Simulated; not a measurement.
# Ni5Th, PBE: a self-consistent calculation at fixed positions

Program: an electronic-structure code (development build), plane waves with its own PAW datasets. The cell is a known structure type with other elements put in, then strained and with its atoms displaced. It was generated, and needn't be a real material.

## Input

Lengths are in Å, energies in eV and positions fractional. Keys for the starting density, mixing and convergence are left out.

```yaml
crystal:
  lattice:
    - [2.579715, 4.401788, -0.028617]
    - [-2.497553, 4.354352, -0.060272]
    - [0.025338, -0.041079, 4.218387]
  atoms:
    - { symbol: Ni, position: [0.505244, 0.528739, 0.526925] }
    - { symbol: Ni, position: [0.474572, 0.000489, 0.499681] }
    - { symbol: Ni, position: [0.017399, 0.503912, 0.521809] }
    - { symbol: Ni, position: [0.37665, 0.304044, 0.979229] }
    - { symbol: Ni, position: [0.683453, 0.648329, 0.965659] }
    - { symbol: Th, position: [0.059169, 0.99946, 0.989821] }
kpoints:
  mp_grid: { grid: [4, 4, 4], shift: [0.0, 0.0, 0.5] }
magnetization:
  spin_polarized: false
scf:
  occupations: { method: fermi_dirac }
  lower_state_search: "off"
hamiltonian:
  pseudopotentials: { kind: paw }
  xc: pbe
basis:
  ecutwfc: 420
```

## Result

- Free energy: -42433.8045 eV per cell, -7072.3007 eV per atom (its zero depends on the PAW datasets)
- Energy extrapolated to zero smearing: -42433.6840 eV per cell
- Valence electrons: 102
- k-points at the start of the run: 32
- Spin: not polarised

Electrons near each atom are the smooth valence density's integral over a sphere (radii in Å: Ni 1.38, Th 1.40). The spheres may overlap, only waves up to 11 Å⁻¹ are summed, and the values aren't ionic charges.

| Atom | Electrons |
|---|---|
| Ni 1 | 17.77 |
| Ni 2 | 17.78 |
| Ni 3 | 17.65 |
| Ni 4 | 17.72 |
| Ni 5 | 17.79 |
| Th 6 | 8.58 |

Long-wave Fourier components of the smooth valence density, as the integral over the cell of the density times exp(-iG·r), in electrons:

| h k l | d, Å | Re | Im |
|---|---|---|---|
| 1 0 0 | 4.428 | -26.8 | -2.88 |
| 1 1 0 | 4.377 | -23.7 | -5.60 |
| 0 1 0 | 4.356 | -23.2 | 0.97 |
| 0 0 1 | 4.218 | -9.07 | 10.5 |
| 1 1 -1 | 3.068 | 3.91 | 3.96 |
| 0 1 -1 | 3.062 | 5.76 | 1.49 |
| 1 0 1 | 3.055 | 0.83 | 1.86 |
| 1 0 -1 | 3.053 | 3.26 | 7.17 |
| 1 1 1 | 3.007 | 6.29 | 0.92 |
| 0 1 1 | 2.999 | 3.31 | -11.0 |
| 2 1 0 | 2.551 | 13.5 | 2.66 |
| 1 -1 0 | 2.538 | 13.2 | -8.24 |
| 1 2 0 | 2.509 | 15.3 | 2.79 |
| 2 0 0 | 2.214 | 26.8 | 2.19 |

This state isn't known to be the ground state. Spin polarisation was switched off, and a magnetic state may lie much lower.
